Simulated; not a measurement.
# Cu2RbZr, RPBE +U: a self-consistent calculation at fixed positions

Program: an electronic-structure code (development build), plane waves with its own PAW datasets. The cell is a known structure type with other elements put in, then strained and with its atoms displaced. It was generated, and needn't be a real material.

## Input

Lengths are in Å, energies in eV and positions fractional. Keys for the starting density, mixing and convergence are left out.

```yaml
crystal:
  lattice:
    - [0.024637, 3.506963, 3.501888]
    - [3.496634, 0.007969, 3.518556]
    - [3.509236, 3.536233, -0.004633]
  atoms:
    - { symbol: Cu, position: [0.224744, 0.288917, 0.262619] }
    - { symbol: Cu, position: [0.731092, 0.728235, 0.778623] }
    - { symbol: Rb, position: [0.975349, 0.974893, 0.029632] }
    - { symbol: Zr, position: [0.487886, 0.489424, 0.495473] }
kpoints:
  mp_grid: { grid: [5, 5, 5], shift: [0.0, 0.0, 0.5] }
magnetization:
  spin_polarized: false
scf:
  occupations: { method: fermi_dirac, width: 0.0315 }
  lower_state_search: "off"
hamiltonian:
  pseudopotentials: { kind: paw }
  xc: rpbe
  hubbard:
    projectors: all-electron-ortho-atomic
    sites: [{ species: Zr, l: d, u_eff: 5.27 }]
basis:
  ecutwfc: 420
```

## Result

- Free energy: -20717.2230 eV per cell, -5179.3057 eV per atom (its zero depends on the PAW datasets)
- Energy extrapolated to zero smearing: -20717.2194 eV per cell
- Valence electrons: 59
- k-points at the start of the run: 63
- Spin: not polarised

Electrons near each atom are the smooth valence density's integral over a sphere (radii in Å: Cu 1.40, Rb 1.40, Zr 1.40). The spheres may overlap, only waves up to 11 Å⁻¹ are summed, and the values aren't ionic charges.

| Atom | Electrons |
|---|---|
| Cu 1 | 18.37 |
| Cu 2 | 18.35 |
| Rb 3 | 7.64 |
| Zr 4 | 9.76 |

Eigenvalues of the Hubbard occupation matrices (for one spin):

- Zr 4 4d: 0.05 0.05 0.17 0.32 0.83

Long-wave Fourier components of the smooth valence density, as its integral over the cell times exp(-iG·r), in electrons:

| h k l | d, Å | Re | Im |
|---|---|---|---|
| 0 0 1 | 4.067 | -0.51 | -1.48 |
| 1 1 1 | 4.060 | 1.95 | -0.79 |
| 0 1 0 | 4.048 | -8.35 | 0.68 |
| 1 0 0 | 4.022 | -1.49 | 0.38 |
| 1 0 1 | 3.517 | -19.3 | 0.28 |
| 1 1 0 | 3.513 | -19.1 | -0.11 |
| 0 1 1 | 3.490 | -18.5 | 6.14 |
| 0 1 -1 | 2.493 | 33.2 | 3.16 |
| 1 1 2 | 2.491 | 33.3 | -3.91 |
| 1 2 1 | 2.480 | 32.4 | -0.52 |
| 2 1 1 | 2.478 | 33.4 | 4.42 |
| 1 0 -1 | 2.472 | 32.8 | 8.20 |
| 1 -1 0 | 2.465 | 33.1 | 4.97 |
| 1 0 2 | 2.128 | -4.16 | -0.59 |

A later search on this cell and these settings reached a lower state, so the state above isn't the ground state.
